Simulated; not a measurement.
# Ba3Er4O9, PBE: a self-consistent calculation at fixed positions

Program: an electronic-structure code (development build), plane waves with its own PAW datasets. The cell matches entry 2002600 of the Crystallography Open Database, at 1.027 times its volume per atom.

## Input

Lengths are in Å, energies in eV and positions fractional. Keys for the starting density, mixing and convergence are left out.

```yaml
crystal:
  lattice:
    - [3.07038, 5.318054, 0.0]
    - [-3.07038, 5.318054, 0.0]
    - [0.0, -3.545366, 8.434213]
  atoms:
    - { symbol: Ba, position: [0.0, 0.0, 0.0] }
    - { symbol: Ba, position: [0.1633, 0.1633, 0.4899] }
    - { symbol: Ba, position: [0.5767, 0.5767, 0.7301] }
    - { symbol: Er, position: [0.429, 0.429, 0.287] }
    - { symbol: Er, position: [0.8615, 0.8615, 0.5845] }
    - { symbol: Er, position: [0.7425, 0.7425, 0.2275] }
    - { symbol: Er, position: [0.2992, 0.2992, 0.8976] }
    - { symbol: O, position: [0.146, 0.015, 0.747] }
    - { symbol: O, position: [0.586, 0.146, 0.747] }
    - { symbol: O, position: [0.015, 0.586, 0.747] }
    - { symbol: O, position: [0.131, 0.564, 0.417] }
    - { symbol: O, position: [0.722, 0.131, 0.417] }
    - { symbol: O, position: [0.564, 0.722, 0.417] }
    - { symbol: O, position: [0.039, 0.44, 0.09] }
    - { symbol: O, position: [0.611, 0.039, 0.09] }
    - { symbol: O, position: [0.44, 0.611, 0.09] }
kpoints:
  mp_grid: { grid: [4, 4, 2], shift: [0.5, 0.5, 0.5] }
magnetization:
  spin_polarized: false
scf:
  occupations: { method: fermi_dirac }
  lower_state_search: "off"
hamiltonian:
  pseudopotentials: { kind: paw }
  xc: pbe
basis:
  ecutwfc: 420
```

## Result

- Free energy: -71322.9199 eV per cell, -4457.6825 eV per atom (its zero depends on the PAW datasets)
- Energy extrapolated to zero smearing: -71321.7695 eV per cell
- Valence electrons: 172
- k-points at the start of the run: 16
- Spin: not polarised

Electrons near each atom are the smooth valence density's integral over a sphere (radii in Å: Ba 1.40, Er 1.40, O 0.95). The spheres may overlap, only waves up to 11 Å⁻¹ are summed, and the values aren't ionic charges.

| Atom | Electrons |
|---|---|
| Ba 1 | 7.42 |
| Ba 2 | 7.41 |
| Ba 3 | 7.37 |
| Er 4 | 20.17 |
| Er 5 | 20.20 |
| Er 6 | 20.13 |
| Er 7 | 20.09 |
| O 8 | 5.65 |
| O 9 | 5.65 |
| O 10 | 5.65 |
| O 11 | 5.66 |
| O 12 | 5.66 |
| O 13 | 5.66 |
| O 14 | 5.61 |
| O 15 | 5.61 |
| O 16 | 5.61 |

Long-wave Fourier components of the smooth valence density, as its integral over the cell times exp(-iG·r), in electrons:

| h k l | d, Å | Re | Im |
|---|---|---|---|
| 0 0 1 | 8.434 | -4.83 | -10.2 |
| 0 1 0 | 5.204 | -9.31 | 6.14 |
| 1 0 0 | 5.204 | -9.31 | 6.14 |
| 1 1 -1 | 5.204 | -9.31 | -6.14 |
| 1 1 0 | 4.902 | -23.1 | 40.6 |
| 0 1 -1 | 4.902 | -23.1 | -40.6 |
| 1 0 -1 | 4.902 | -23.1 | -40.6 |
| 0 0 2 | 4.217 | -14.0 | 2.40 |
| 1 1 -2 | 4.071 | 5.49 | -1.90 |
| 0 1 1 | 4.071 | 5.49 | 1.90 |
| 1 0 1 | 4.071 | 5.49 | 1.90 |
| 0 1 -2 | 3.666 | -9.25 | 7.39 |
| 1 0 -2 | 3.666 | -9.25 | 7.39 |
| 1 1 1 | 3.666 | -9.25 | -7.39 |

This state isn't known to be the ground state.
